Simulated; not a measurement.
# Mn2Ti2S4, r2SCAN +U: a self-consistent calculation at fixed positions

Program: an electronic-structure code (development build), plane waves with its own PAW datasets. The cell is a known structure type with other elements put in, at an estimated volume. It was generated, and needn't be a real material.

## Input

Lengths are in Å, energies in eV and positions fractional. Keys for the starting density, mixing and convergence are left out.

```yaml
crystal:
  lattice:
    - [0.0, 5.39185664, 0.0]
    - [5.39185664, 0.0, 0.0]
    - [2.69592832, 2.69592832, -5.29924796]
  atoms:
    - { symbol: Mn, position: [0.0, 0.0, 0.0], spin: 4.5 }
    - { symbol: Mn, position: [0.75, 0.25, 0.5], spin: 4.5 }
    - { symbol: Ti, position: [0.5, 0.5, 0.0], spin: 1.0 }
    - { symbol: Ti, position: [0.25, 0.75, 0.5], spin: 1.0 }
    - { symbol: S, position: [0.375, 0.395, 0.75], spin: 0.0 }
    - { symbol: S, position: [0.605, 0.125, 0.25], spin: 0.0 }
    - { symbol: S, position: [0.875, 0.855, 0.75], spin: 0.0 }
    - { symbol: S, position: [0.145, 0.625, 0.25], spin: 0.0 }
kpoints:
  mp_grid: { grid: [4, 4, 4], shift: [0.0, 0.0, 0.5] }
magnetization:
  spin_polarized: true
scf:
  occupations: { method: methfessel_paxton, width: 0.2649 }
hamiltonian:
  pseudopotentials: { kind: paw }
  xc: r2scan
  hubbard:
    projectors: all-electron-ortho-atomic
    sites:
      - { species: Mn, l: d, u_eff: 1.5 }
      - { species: Ti, l: d, u_eff: 6.4 }
basis:
  ecutwfc: 500
```

## Result

- Free energy: -16440.0856 eV per cell, -2055.0107 eV per atom (its zero depends on the PAW datasets)
- Energy extrapolated to zero smearing: -16440.0856 eV per cell
- Valence electrons: 78
- k-points at the start of the run: 32 (the crystal's symmetry wasn't imposed)
- Spin: collinear
- Total spin moment of the cell: about 4.0 μB

Electrons near each atom are the smooth valence density's integral over a sphere (radii in Å: Mn 1.40, Ti 1.40, S 1.32). The spheres may overlap, only waves up to 11 Å⁻¹ are summed, and the values aren't ionic charges. The spin moments are the program's own, from other spheres that don't overlap.

| Atom | Electrons | Spin moment, μB |
|---|---|---|
| Mn 1 | 14.19 | -4.13 |
| Mn 2 | 14.17 | 4.21 |
| Ti 3 | 11.38 | 1.39 |
| Ti 4 | 11.39 | 1.40 |
| S 5 | 5.76 | 0.00 |
| S 6 | 5.76 | 0.00 |
| S 7 | 5.76 | 0.00 |
| S 8 | 5.76 | 0.00 |

Long-wave Fourier components of the smooth valence density, as its integral over the cell times exp(-iG·r), in electrons:

| h k l | d, Å | Re | Im |
|---|---|---|---|
| 0 1 0 | 4.806 | 2.28 | -2.26 |
| 0 1 1 | 4.806 | 2.28 | 2.26 |
| 1 0 0 | 4.806 | 2.28 | 2.26 |
| 1 0 1 | 4.806 | 2.28 | -2.26 |
| 1 1 0 | 3.095 | 36.0 | 11.6 |
| 1 1 2 | 3.095 | 36.0 | -11.6 |
| 1 -1 1 | 3.095 | 36.0 | 11.6 |
| 1 -1 -1 | 3.095 | 36.0 | -11.6 |
| 0 1 2 | 2.955 | 3.42 | -3.39 |
| 0 1 -1 | 2.955 | 3.42 | 3.39 |
| 1 0 2 | 2.955 | 3.42 | 3.39 |
| 1 0 -1 | 2.955 | 3.42 | -3.39 |
| 0 2 1 | 2.696 | 24.3 | 0.00 |
| 2 0 1 | 2.696 | 24.3 | 0.00 |

This state isn't known to be the ground state.
